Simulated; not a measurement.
# Fe2O2, PBE +U: a self-consistent calculation at fixed positions

Program: an electronic-structure code (development build), plane waves with its own PAW datasets. The cell is a known structure type with other elements put in, at an estimated volume. It was generated, and needn't be a real material.

## Input

Lengths are in Å, energies in eV and positions fractional. Keys for the starting density, mixing and convergence are left out.

```yaml
crystal:
  lattice:
    - [4.38237179, 2.19118589, 2.19118589]
    - [2.19118589, 4.38237179, 2.19118589]
    - [2.19118589, 2.19118589, 4.38237179]
  symmetry: { detect: false, time_reversal: true }
  atoms:
    - { symbol: Fe, position: [0.0, 0.0, 0.0], spin: 4.0 }
    - { symbol: Fe, position: [0.5, 0.5, 0.5], spin: -4.0 }
    - { symbol: O, position: [0.25, 0.25, 0.25] }
    - { symbol: O, position: [0.75, 0.75, 0.75] }
kpoints:
  mp_grid: { grid: [7, 7, 7], shift: [0.5, 0.5, 0.5] }
magnetization:
  spin_polarized: true
scf:
  occupations: { method: gaussian, width: 0.0462 }
hamiltonian:
  pseudopotentials: { kind: paw }
  xc: pbe
  hubbard:
    projectors: all-electron-ortho-atomic
    sites: [{ species: Fe, l: d, u_eff: 4.41 }]
basis:
  ecutwfc: 420
```

## Result

- Free energy: -10091.9901 eV per cell, -2522.9975 eV per atom (its zero depends on the PAW datasets)
- Energy extrapolated to zero smearing: -10091.9901 eV per cell
- Valence electrons: 44
- k-points at the start of the run: 172
- Spin: collinear
- Total spin moment of the cell: about 0.0 μB

Electrons near each atom are the smooth valence density's integral over a sphere (radii in Å: Fe 1.40, O 0.95). The spheres may overlap, only waves up to 11 Å⁻¹ are summed, and the values aren't ionic charges. The spin moments are the program's own, from other spheres that don't overlap.

| Atom | Electrons | Spin moment, μB |
|---|---|---|
| Fe 1 | 15.28 | 3.46 |
| Fe 2 | 15.28 | -3.46 |
| O 3 | 5.71 | 0.00 |
| O 4 | 5.71 | 0.00 |

Long-wave Fourier components of the smooth valence density, as its integral over the cell times exp(-iG·r), in electrons:

| h k l | d, Å | Re | Im |
|---|---|---|---|
| 0 1 1 | 2.530 | 12.4 | 0.00 |
| 1 0 1 | 2.530 | 12.5 | 0.00 |
| 1 1 0 | 2.530 | 12.5 | 0.00 |
| 2 2 2 | 2.530 | 12.6 | 0.00 |
| 2 1 1 | 2.191 | 25.2 | 0.00 |
| 1 1 2 | 2.191 | 25.1 | 0.00 |
| 1 2 1 | 2.191 | 25.1 | 0.00 |
| 2 1 2 | 2.011 | -0.20 | 0.00 |
| 2 2 1 | 2.011 | 0.20 | 0.00 |
| 2 3 2 | 1.687 | 0.26 | 0.00 |
| 2 2 3 | 1.687 | -0.26 | 0.00 |
| 1 0 -1 | 1.549 | 16.2 | 0.00 |
| 1 -1 0 | 1.549 | 16.2 | 0.00 |
| 0 1 -1 | 1.549 | 16.5 | 0.00 |

This state isn't known to be the ground state.
